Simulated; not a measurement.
# Gd3In3Ni3, PBE: a self-consistent calculation at fixed positions

Program: an electronic-structure code (development build), plane waves with its own PAW datasets. The cell is a known structure type with other elements put in, then strained and with its atoms displaced. It was generated, and needn't be a real material.

## Input

Lengths are in Å, energies in eV and positions fractional. Keys for the starting density, mixing and convergence are left out.

```yaml
crystal:
  lattice:
    - [3.498075, 6.21001, -0.005912]
    - [-3.656093, 6.301242, -0.041458]
    - [0.018441, -0.014188, 3.790248]
  atoms:
    - { symbol: Gd, position: [0.574784, 0.426424, 0.493553] }
    - { symbol: Gd, position: [0.429364, 0.993109, 0.514456] }
    - { symbol: Gd, position: [0.008396, 0.597157, 0.489727] }
    - { symbol: In, position: [0.240307, 0.761085, 0.997993] }
    - { symbol: In, position: [0.733824, 0.017347, 0.047433] }
    - { symbol: In, position: [0.990505, 0.240008, 0.959079] }
    - { symbol: Ni, position: [0.329717, 0.349148, 0.974007] }
    - { symbol: Ni, position: [0.668688, 0.671563, 0.972893] }
    - { symbol: Ni, position: [0.973079, 0.00688, 0.489717] }
kpoints:
  mp_grid: { grid: [3, 3, 5], shift: [0.5, 0.0, 0.0] }
magnetization:
  spin_polarized: false
scf:
  occupations: { method: fermi_dirac }
  lower_state_search: "off"
hamiltonian:
  pseudopotentials: { kind: paw }
  xc: pbe
basis:
  ecutwfc: 420
```

## Result

- Free energy: -62291.6483 eV per cell, -6921.2943 eV per atom (its zero depends on the PAW datasets)
- Energy extrapolated to zero smearing: -62290.4213 eV per cell
- Valence electrons: 147
- k-points at the start of the run: 23
- Spin: not polarised

Electrons near each atom are the smooth valence density's integral over a sphere (radii in Å: Gd 1.40, In 1.40, Ni 1.38). The spheres may overlap, only waves up to 11 Å⁻¹ are summed, and the values aren't ionic charges.

| Atom | Electrons |
|---|---|
| Gd 1 | 16.00 |
| Gd 2 | 16.00 |
| Gd 3 | 15.97 |
| In 4 | 11.74 |
| In 5 | 11.84 |
| In 6 | 11.68 |
| Ni 7 | 17.68 |
| Ni 8 | 17.65 |
| Ni 9 | 17.94 |

Long-wave Fourier components of the smooth valence density, as its integral over the cell times exp(-iG·r), in electrons:

| h k l | d, Å | Re | Im |
|---|---|---|---|
| 0 1 0 | 6.278 | 0.60 | 1.86 |
| 1 1 0 | 6.254 | 2.66 | 5.26 |
| 1 0 0 | 6.142 | -1.33 | 2.92 |
| 0 0 1 | 3.790 | 3.61 | 3.61 |
| 1 2 0 | 3.642 | 19.2 | -9.74 |
| 1 -1 0 | 3.576 | 19.1 | 0.53 |
| 2 1 0 | 3.563 | 24.2 | 7.67 |
| 0 1 -1 | 3.262 | -13.7 | 2.71 |
| 1 1 -1 | 3.252 | -16.5 | 1.01 |
| 1 0 1 | 3.232 | -8.07 | -4.22 |
| 1 1 1 | 3.231 | -5.62 | -6.29 |
| 0 1 1 | 3.227 | -10.6 | -4.52 |
| 1 0 -1 | 3.219 | -14.1 | 0.04 |
| 0 2 0 | 3.139 | 15.1 | -1.81 |

This state isn't known to be the ground state.
